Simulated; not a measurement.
# Si4H4Ce2, PBE: a self-consistent calculation at fixed positions

Program: an electronic-structure code (development build), plane waves with its own PAW datasets. The cell is a known structure type with other elements put in, then strained and with its atoms displaced. It was generated, and needn't be a real material.

## Input

Lengths are in Å, energies in eV and positions fractional. Keys for the starting density, mixing and convergence are left out.

```yaml
crystal:
  lattice:
    - [0.013035, 3.806021, 0.014296]
    - [3.896398, 0.01332, -0.017042]
    - [1.997038, 1.873393, -9.609905]
  atoms:
    - { symbol: Si, position: [0.619751, 0.375978, 0.280111] }
    - { symbol: Si, position: [0.408087, 0.613457, 0.705153] }
    - { symbol: H, position: [0.944342, 0.642004, 0.569554] }
    - { symbol: H, position: [0.049088, 0.298536, 0.419488] }
    - { symbol: H, position: [0.42901, 0.262481, 0.562763] }
    - { symbol: H, position: [0.508217, 0.721076, 0.440429] }
    - { symbol: Ce, position: [0.151435, 0.921372, 0.157261] }
    - { symbol: Ce, position: [0.836258, 0.035132, 0.817992] }
    - { symbol: Si, position: [0.726847, 0.483224, 0.073553] }
    - { symbol: Si, position: [0.303913, 0.5195, 0.921073] }
kpoints:
  mp_grid: { grid: [5, 5, 2], shift: [0.0, 0.5, 0.5] }
magnetization:
  spin_polarized: false
scf:
  occupations: { method: fermi_dirac }
  lower_state_search: "off"
hamiltonian:
  pseudopotentials: { kind: paw }
  xc: pbe
basis:
  ecutwfc: 420
```

## Result

- Free energy: -15753.0451 eV per cell, -1575.3045 eV per atom (its zero depends on the PAW datasets)
- Energy extrapolated to zero smearing: -15752.9074 eV per cell
- Valence electrons: 44
- k-points at the start of the run: 25
- Spin: not polarised

Electrons near each atom are the smooth valence density's integral over a sphere (radii in Å: Si 1.40, H 0.66, Ce 1.40). The spheres may overlap, only waves up to 11 Å⁻¹ are summed, and the values aren't ionic charges.

| Atom | Electrons |
|---|---|
| Si 1 | 3.56 |
| Si 2 | 3.51 |
| H 3 | 0.48 |
| H 4 | 0.48 |
| H 5 | 0.48 |
| H 6 | 0.48 |
| Ce 7 | 9.58 |
| Ce 8 | 9.54 |
| Si 9 | 4.15 |
| Si 10 | 4.03 |

Long-wave Fourier components of the smooth valence density, as its integral over the cell times exp(-iG·r), in electrons:

| h k l | d, Å | Re | Im |
|---|---|---|---|
| 0 0 1 | 9.608 | 11.6 | 0.79 |
| 0 0 2 | 4.804 | -7.68 | -1.59 |
| 0 1 1 | 3.825 | 5.03 | 1.99 |
| 0 1 0 | 3.812 | 4.68 | 1.49 |
| 1 0 0 | 3.739 | 3.23 | 0.37 |
| 1 0 1 | 3.728 | -2.17 | -0.67 |
| 0 1 2 | 3.342 | -1.75 | -0.18 |
| 0 1 -1 | 3.316 | 2.34 | 0.27 |
| 1 0 -1 | 3.283 | 7.51 | 0.21 |
| 1 0 2 | 3.261 | -7.20 | -2.29 |
| 0 0 3 | 3.203 | -9.02 | -2.19 |
| 0 1 3 | 2.748 | -6.70 | -2.89 |
| 1 1 1 | 2.732 | -1.31 | -0.19 |
| 0 1 -2 | 2.724 | -6.36 | 0.00 |

This state isn't known to be the ground state.
